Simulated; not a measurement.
# Lu2Co4, PBE +U: a self-consistent calculation at fixed positions

Program: an electronic-structure code (development build), plane waves with its own PAW datasets. The cell is a slab in vacuum. It was generated, and needn't be a real material.

## Input

Lengths are in Å, energies in eV and positions fractional. Keys for the starting density, mixing and convergence are left out.

```yaml
crystal:
  lattice:
    - [5.198872, 0.0, 0.0]
    - [-2.587001, -4.391839, 0.0]
    - [0.0, 0.0, 20.77164082]
  atoms:
    - { symbol: Lu, position: [0.699418, 0.354352, 0.59078823] }
    - { symbol: Lu, position: [0.658541, 0.296334, 0.43345543] }
    - { symbol: Co, position: [0.665361, 0.826184, 0.5124642], spin: 3.0 }
    - { symbol: Co, position: [0.375571, 0.648451, 0.40921178], spin: 3.0 }
    - { symbol: Co, position: [0.182869, 0.840998, 0.50632605], spin: 3.0 }
    - { symbol: Co, position: [0.168875, 0.319677, 0.51203253], spin: 3.0 }
kpoints:
  mp_grid: { grid: [4, 4, 1], shift: [0.5, 0.0, 0.0] }
magnetization:
  spin_polarized: true
scf:
  occupations: { method: fermi_dirac }
hamiltonian:
  pseudopotentials: { kind: paw }
  xc: pbe
  hubbard:
    sites: [{ species: Co, l: d, u_eff: 4.69 }]
    projectors: all-electron-ortho-atomic
efield:
  axis: 3
  dipole_correction: true
basis:
  ecutwfc: 420
```

## Result

- Free energy: -49957.3020 eV per cell, -8326.2170 eV per atom (its zero depends on the PAW datasets)
- Energy extrapolated to zero smearing: -49957.2312 eV per cell
- Valence electrons: 118
- k-points at the start of the run: 8
- Spin: collinear
- Total spin moment of the cell: about 7.2 μB

Electrons near each atom are the smooth valence density's integral over a sphere (radii in Å: Lu 1.40, Co 1.39). The spheres may overlap, only waves up to 11 Å⁻¹ are summed, and the values aren't ionic charges. The spin moments are the program's own, from other spheres that don't overlap.

| Atom | Electrons | Spin moment, μB |
|---|---|---|
| Lu 1 | 22.72 | -0.20 |
| Lu 2 | 22.80 | -0.13 |
| Co 3 | 16.47 | 1.93 |
| Co 4 | 16.26 | 1.91 |
| Co 5 | 16.44 | 1.91 |
| Co 6 | 16.44 | 1.92 |

Long-wave Fourier components of the smooth valence density, as the integral over the cell of the density times exp(-iG·r), in electrons:

| h k l | d, Å | Re | Im |
|---|---|---|---|
| 0 0 1 | 20.772 | -108 | -2.56 |
| 0 0 2 | 10.386 | 82.2 | 4.63 |
| 0 0 3 | 6.924 | -48.8 | -5.61 |
| 0 0 4 | 5.193 | 18.2 | 4.89 |
| 1 0 0 | 4.479 | -22.1 | 12.6 |
| 1 -1 0 | 4.468 | -18.4 | -5.85 |
| 0 1 0 | 4.392 | -18.3 | -11.8 |
| 1 0 1 | 4.379 | 9.94 | -2.88 |
| 1 0 -1 | 4.379 | 26.9 | -16.5 |
| 1 -1 1 | 4.369 | 24.2 | 5.43 |
| 1 -1 -1 | 4.369 | 5.93 | 2.97 |
| 0 1 1 | 4.297 | 21.0 | 10.1 |
| 0 1 -1 | 4.297 | 7.90 | 8.64 |
| 0 0 5 | 4.154 | 2.10 | -2.10 |

This state isn't known to be the ground state.
